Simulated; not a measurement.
# Mg2Ti2O6, a composed functional: a self-consistent calculation at fixed positions

Program: an electronic-structure code (development build), plane waves with its own PAW datasets. The cell matches entry 9003758 of the Crystallography Open Database, at 1.036 times its volume per atom.

## Input

Lengths are in Å, energies in eV and positions fractional. Keys for the starting density, mixing and convergence are left out.

```yaml
crystal:
  lattice:
    - [2.55676208, 1.4761431, 4.6872319]
    - [-2.55676208, 1.4761431, 4.6872319]
    - [0.0, -2.95229631, 4.6872319]
  atoms:
    - { symbol: Mg, position: [0.35563, 0.35563, 0.35563] }
    - { symbol: Mg, position: [0.64437, 0.64437, 0.64437] }
    - { symbol: Ti, position: [0.14496, 0.14496, 0.14496] }
    - { symbol: Ti, position: [0.85504, 0.85504, 0.85504] }
    - { symbol: O, position: [0.56231, 0.95231, 0.22461] }
    - { symbol: O, position: [0.22461, 0.56231, 0.95231] }
    - { symbol: O, position: [0.95231, 0.22461, 0.56231] }
    - { symbol: O, position: [0.43769, 0.04769, 0.77539] }
    - { symbol: O, position: [0.77539, 0.43769, 0.04769] }
    - { symbol: O, position: [0.04769, 0.77539, 0.43769] }
kpoints:
  mp_grid: { grid: [4, 4, 4], shift: [0.5, 0.5, 0.5] }
magnetization:
  spin_polarized: false
scf:
  occupations: { method: fermi_dirac }
hamiltonian:
  pseudopotentials: { kind: paw }
  xc:
    exchange: { pbe: { weight: 1.0, kappa: 0.823, mu: 0.1716 } }
    correlation: { lda: 1.0 }
basis:
  ecutwfc: 420
```

## Result

- Free energy: -12321.1855 eV per cell, -1232.1186 eV per atom (its zero depends on the PAW datasets)
- Energy extrapolated to zero smearing: -12321.1855 eV per cell
- Valence electrons: 80
- k-points at the start of the run: 12
- Spin: not polarised

Electrons near each atom are the smooth valence density's integral over a sphere (radii in Å: Mg 1.40, Ti 1.40, O 0.95). The spheres may overlap, only waves up to 11 Å⁻¹ are summed, and the values aren't ionic charges.

| Atom | Electrons |
|---|---|
| Mg 1 | 9.46 |
| Mg 2 | 9.46 |
| Ti 3 | 11.88 |
| Ti 4 | 11.88 |
| O 5 | 5.78 |
| O 6 | 5.78 |
| O 7 | 5.78 |
| O 8 | 5.78 |
| O 9 | 5.78 |
| O 10 | 5.78 |

Long-wave Fourier components of the smooth valence density, as its integral over the cell times exp(-iG·r), in electrons:

| h k l | d, Å | Re | Im |
|---|---|---|---|
| 1 1 1 | 4.687 | -4.09 | 0.00 |
| 1 0 0 | 4.224 | 2.97 | 0.00 |
| 0 1 0 | 4.224 | 2.97 | 0.00 |
| 0 0 1 | 4.224 | 2.97 | 0.00 |
| 0 1 1 | 3.747 | -11.1 | 0.00 |
| 1 0 1 | 3.747 | -11.1 | 0.00 |
| 1 1 0 | 3.747 | -11.1 | 0.00 |
| 2 1 1 | 2.753 | -21.3 | 0.00 |
| 1 1 2 | 2.753 | -21.3 | 0.00 |
| 1 2 1 | 2.753 | -21.3 | 0.00 |
| 1 -1 0 | 2.557 | 14.1 | 0.00 |
| 0 1 -1 | 2.557 | 14.1 | 0.00 |
| 1 0 -1 | 2.557 | 14.1 | 0.00 |
| 1 2 2 | 2.374 | -0.73 | 0.00 |

This state isn't known to be the ground state.
